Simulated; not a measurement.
# Cs2Ag6Se4, LDA: a self-consistent calculation at fixed positions

Program: an electronic-structure code (development build), plane waves with its own PAW datasets. The cell is strained, with displaced atoms. It was generated, and needn't be a real material.

## Input

Lengths are in Å, energies in eV and positions fractional. Keys for the starting density, mixing and convergence are left out.

```yaml
crystal:
  lattice:
    - [-0.023317, 4.415707, 0.065253]
    - [8.961837, -2.251804, -0.016372]
    - [3.723073, -0.141755, -8.504637]
  atoms:
    - { symbol: Cs, position: [0.131921, 0.273081, 0.955883] }
    - { symbol: Cs, position: [0.856338, 0.722801, 0.050096] }
    - { symbol: Ag, position: [0.586775, 0.181468, 0.356684] }
    - { symbol: Ag, position: [0.414602, 0.819406, 0.631953] }
    - { symbol: Se, position: [0.506431, 0.04575, 0.762895] }
    - { symbol: Se, position: [0.471813, 0.955393, 0.225992] }
    - { symbol: Ag, position: [0.064329, 0.116818, 0.600327] }
    - { symbol: Ag, position: [0.944421, 0.881207, 0.399102] }
    - { symbol: Se, position: [0.188747, 0.387483, 0.310197] }
    - { symbol: Se, position: [0.79517, 0.615361, 0.684325] }
    - { symbol: Ag, position: [0.686408, 0.375889, 0.555738] }
    - { symbol: Ag, position: [0.311631, 0.626034, 0.438353] }
kpoints:
  mp_grid: { grid: [4, 3, 2], shift: [0.5, 0.0, 0.5] }
magnetization:
  spin_polarized: false
scf:
  occupations: { method: fermi_dirac }
  lower_state_search: "off"
hamiltonian:
  pseudopotentials: { kind: paw }
  xc: lda
basis:
  ecutwfc: 420
```

## Result

- Free energy: -77295.4681 eV per cell, -6441.2890 eV per atom (its zero depends on the PAW datasets)
- Energy extrapolated to zero smearing: -77295.4657 eV per cell
- Valence electrons: 196
- k-points at the start of the run: 12
- Spin: not polarised

Electrons near each atom are the smooth valence density's integral over a sphere (radii in Å: Cs 1.40, Ag 1.40, Se 1.40). The spheres may overlap, only waves up to 11 Å⁻¹ are summed, and the values aren't ionic charges.

| Atom | Electrons |
|---|---|
| Cs 1 | 6.67 |
| Cs 2 | 6.67 |
| Ag 3 | 17.94 |
| Ag 4 | 17.96 |
| Se 5 | 14.98 |
| Se 6 | 14.95 |
| Ag 7 | 18.05 |
| Ag 8 | 18.03 |
| Se 9 | 14.88 |
| Se 10 | 14.88 |
| Ag 11 | 17.91 |
| Ag 12 | 17.92 |

Long-wave Fourier components of the smooth valence density, as the integral over the cell of the density times exp(-iG·r), in electrons:

| h k l | d, Å | Re | Im |
|---|---|---|---|
| 0 0 1 | 8.509 | -79.3 | -1.86 |
| 0 1 0 | 8.206 | 20.0 | 0.34 |
| 0 1 1 | 7.619 | -4.41 | -0.49 |
| 0 1 -1 | 4.994 | 9.51 | -1.62 |
| 0 1 2 | 4.601 | -10.6 | -0.28 |
| 0 2 1 | 4.457 | 29.0 | 0.37 |
| 1 0 0 | 4.265 | -20.4 | -1.86 |
| 1 -1 0 | 4.260 | -17.9 | -2.18 |
| 0 0 2 | 4.254 | -8.53 | -2.20 |
| 0 2 0 | 4.103 | -0.61 | -0.31 |
| 1 -1 -1 | 4.028 | -11.6 | -1.51 |
| 1 0 1 | 3.934 | -10.0 | -0.84 |
| 0 2 2 | 3.809 | -28.1 | 0.38 |
| 1 0 -1 | 3.703 | 18.2 | 1.17 |

This state isn't known to be the ground state.
